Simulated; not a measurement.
# NiSnTi, r2SCAN: a self-consistent calculation at fixed positions

Program: an electronic-structure code (development build), plane waves with its own PAW datasets. The cell matches entry 1523922 of the Crystallography Open Database, at 0.980 times its volume per atom.

## Input

Lengths are in Å, energies in eV and positions fractional. Keys for the starting density, mixing and convergence are left out.

```yaml
crystal:
  lattice:
    - [0.0, 2.95041, 2.95041]
    - [2.95041, 0.0, 2.95041]
    - [2.95041, 2.95041, 0.0]
  atoms:
    - { symbol: Ni, position: [0.5, 0.5, 0.5] }
    - { symbol: Sn, position: [0.25, 0.25, 0.25] }
    - { symbol: Ti, position: [0.0, 0.0, 0.0] }
kpoints:
  mp_grid: { grid: [5, 5, 5], shift: [0.0, 0.0, 0.0] }
magnetization:
  spin_polarized: false
scf:
  occupations: { method: fermi_dirac }
  lower_state_search: "off"
hamiltonian:
  pseudopotentials: { kind: paw }
  xc: r2scan
basis:
  ecutwfc: 500
```

## Result

- Free energy: -14387.6914 eV per cell, -4795.8971 eV per atom (its zero depends on the PAW datasets)
- Energy extrapolated to zero smearing: -14387.6644 eV per cell
- Valence electrons: 44
- k-points at the start of the run: 10
- Spin: not polarised

Electrons near each atom are the smooth valence density's integral over a sphere (radii in Å: Ni 1.38, Sn 1.40, Ti 1.40). The spheres may overlap, only waves up to 11 Å⁻¹ are summed, and the values aren't ionic charges.

| Atom | Electrons |
|---|---|
| Ni 1 | 17.77 |
| Sn 2 | 12.96 |
| Ti 3 | 11.04 |

Long-wave Fourier components of the smooth valence density, as its integral over the cell times exp(-iG·r), in electrons:

| h k l | d, Å | Re | Im |
|---|---|---|---|
| 0 1 0 | 3.407 | -6.50 | -9.05 |
| 1 0 0 | 3.407 | -6.50 | -9.05 |
| 0 0 1 | 3.407 | -6.50 | -9.05 |
| 1 1 1 | 3.407 | -6.50 | 9.05 |
| 0 1 1 | 2.950 | 12.6 | 0.00 |
| 1 0 1 | 2.950 | 12.6 | 0.00 |
| 1 1 0 | 2.950 | 12.6 | 0.00 |
| 0 1 -1 | 2.086 | 21.4 | 0.00 |
| 1 0 -1 | 2.086 | 21.4 | 0.00 |
| 1 1 2 | 2.086 | 21.4 | 0.00 |
| 1 2 1 | 2.086 | 21.4 | 0.00 |
| 1 -1 0 | 2.086 | 21.4 | 0.00 |
| 2 1 1 | 2.086 | 21.4 | 0.00 |
| 0 1 2 | 1.779 | -5.29 | 4.31 |

This state isn't known to be the ground state.
